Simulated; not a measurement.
# YRu2Br2, r2SCAN +U: a self-consistent calculation at fixed positions

Program: an electronic-structure code (development build), plane waves with its own PAW datasets. The cell is a known structure type with other elements put in, then strained and with its atoms displaced. It was generated, and needn't be a real material.

## Input

Lengths are in Å, energies in eV and positions fractional. Keys for the starting density, mixing and convergence are left out.

```yaml
crystal:
  lattice:
    - [0.017052, 4.772402, 0.000962]
    - [4.755295, 0.017052, 0.001197]
    - [2.3848, 2.393624, -5.458335]
  atoms:
    - { symbol: "Y", position: [0.983921, 0.975411, 0.971963] }
    - { symbol: Ru, position: [0.716432, 0.254435, 0.522682] }
    - { symbol: Ru, position: [0.241368, 0.794464, 0.518913] }
    - { symbol: Br, position: [0.342653, 0.372331, 0.222714] }
    - { symbol: Br, position: [0.610052, 0.612566, 0.762539] }
kpoints:
  mp_grid: { grid: [4, 4, 4], shift: [0.0, 0.5, 0.5] }
magnetization:
  spin_polarized: false
scf:
  occupations: { method: fermi_dirac }
  lower_state_search: "off"
hamiltonian:
  pseudopotentials: { kind: paw }
  xc: r2scan
  hubbard: { projectors: atomic, sites: [{ species: Ru, l: d, u_eff: 2.15 }] }
basis:
  ecutwfc: 500
```

## Result

- Free energy: -21219.2054 eV per cell, -4243.8411 eV per atom (its zero depends on the PAW datasets)
- Energy extrapolated to zero smearing: -21219.1078 eV per cell
- Valence electrons: 57
- k-points at the start of the run: 32
- Spin: not polarised

Electrons near each atom are the smooth valence density's integral over a sphere (radii in Å: Y 1.40, Ru 1.40, Br 1.40). The spheres may overlap, only waves up to 11 Å⁻¹ are summed, and the values aren't ionic charges.

| Atom | Electrons |
|---|---|
| Y 1 | 8.58 |
| Ru 2 | 14.83 |
| Ru 3 | 14.86 |
| Br 4 | 6.16 |
| Br 5 | 6.17 |

Eigenvalues of the Hubbard occupation matrices (for one spin):

- Ru 2 4d: 0.68 0.78 0.83 0.87 0.90
- Ru 3 4d: 0.69 0.81 0.83 0.86 0.88

Long-wave Fourier components of the smooth valence density, as its integral over the cell times exp(-iG·r), in electrons:

| h k l | d, Å | Re | Im |
|---|---|---|---|
| 0 0 1 | 5.459 | -17.7 | 5.14 |
| 1 0 0 | 4.373 | -0.78 | -0.51 |
| 1 0 1 | 4.372 | 1.30 | 0.60 |
| 0 1 0 | 4.361 | 3.65 | 0.26 |
| 0 1 1 | 4.359 | -2.89 | 2.60 |
| 1 1 1 | 3.381 | -9.01 | 7.37 |
| 1 -1 0 | 3.357 | -8.01 | -5.72 |
| 1 0 -1 | 2.895 | 9.82 | 0.31 |
| 1 0 2 | 2.893 | 5.58 | 2.86 |
| 0 1 -1 | 2.891 | 5.26 | -0.23 |
| 0 1 2 | 2.889 | 8.60 | 1.99 |
| 1 1 0 | 2.875 | 22.9 | 0.92 |
| 1 1 2 | 2.873 | 22.9 | -1.99 |
| 1 -1 1 | 2.859 | 24.3 | 3.55 |

This state isn't known to be the ground state.
